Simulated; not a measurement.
# N2Nb, HSE06: a self-consistent calculation at fixed positions

Program: an electronic-structure code (development build), plane waves with its own PAW datasets. The cell is a known structure type with other elements put in, at an estimated volume. It was generated, and needn't be a real material.

## Input

Lengths are in Å, energies in eV and positions fractional. Keys for the starting density, mixing and convergence are left out.

```yaml
crystal:
  lattice:
    - [3.21490431, 0.0, 0.0]
    - [-1.60745216, 2.78418998, 0.0]
    - [0.0, 0.0, 3.38030104]
  atoms:
    - { symbol: "N", position: [0.3333, 0.6667, 0.5] }
    - { symbol: "N", position: [0.6666, 0.3333, 0.5] }
    - { symbol: Nb, position: [0.0, 0.0, 0.0], spin: 1.0 }
kpoints:
  mp_grid: { grid: [4, 4, 3], shift: [0, 0, 0] }
magnetization:
  spin_polarized: true
scf:
  occupations: { method: fermi_dirac }
hamiltonian:
  pseudopotentials: { kind: paw }
  xc: hse06
basis:
  ecutwfc: 420
```

## Result

The hybrid ran on the mesh above. Its free energy and density were then corrected to a 6×6×5 mesh, by adding the change that a PBE run showed between the two meshes.

- Free energy: -5316.3049 eV per cell, -1772.1016 eV per atom (its zero depends on the PAW datasets)
- Valence electrons: 23
- k-points at the start of the run: 14
- Spin: collinear, with every site's spin moment under 0.01 μB

Electrons near each atom are the smooth valence density's integral over a sphere (radii in Å: N 1.02, Nb 1.40). The spheres may overlap, only waves up to 11 Å⁻¹ are summed, and the values aren't ionic charges.

| Atom | Electrons |
|---|---|
| N 1 | 4.74 |
| N 2 | 4.74 |
| Nb 3 | 11.13 |

Long-wave Fourier components of the smooth valence density, as its integral over the cell times exp(-iG·r), in electrons:

| h k l | d, Å | Re | Im |
|---|---|---|---|
| 0 0 1 | 3.380 | 0.44 | 0.00 |
| 0 1 0 | 2.784 | 3.02 | 0.00 |
| 1 0 0 | 2.784 | 3.02 | 0.00 |
| 1 -1 0 | 2.784 | 3.02 | 0.00 |
| 0 1 1 | 2.149 | 6.41 | 0.00 |
| 0 1 -1 | 2.149 | 6.41 | 0.00 |
| 1 0 1 | 2.149 | 6.42 | 0.00 |
| 1 0 -1 | 2.149 | 6.42 | 0.00 |
| 1 -1 1 | 2.149 | 6.42 | 0.00 |
| 1 -1 -1 | 2.149 | 6.42 | 0.00 |
| 0 0 2 | 1.690 | 5.15 | 0.00 |
| 1 1 0 | 1.607 | 4.84 | 0.00 |
| 1 -2 0 | 1.607 | 4.84 | 0.00 |
| 2 -1 0 | 1.607 | 4.84 | 0.00 |

This state isn't known to be the ground state.
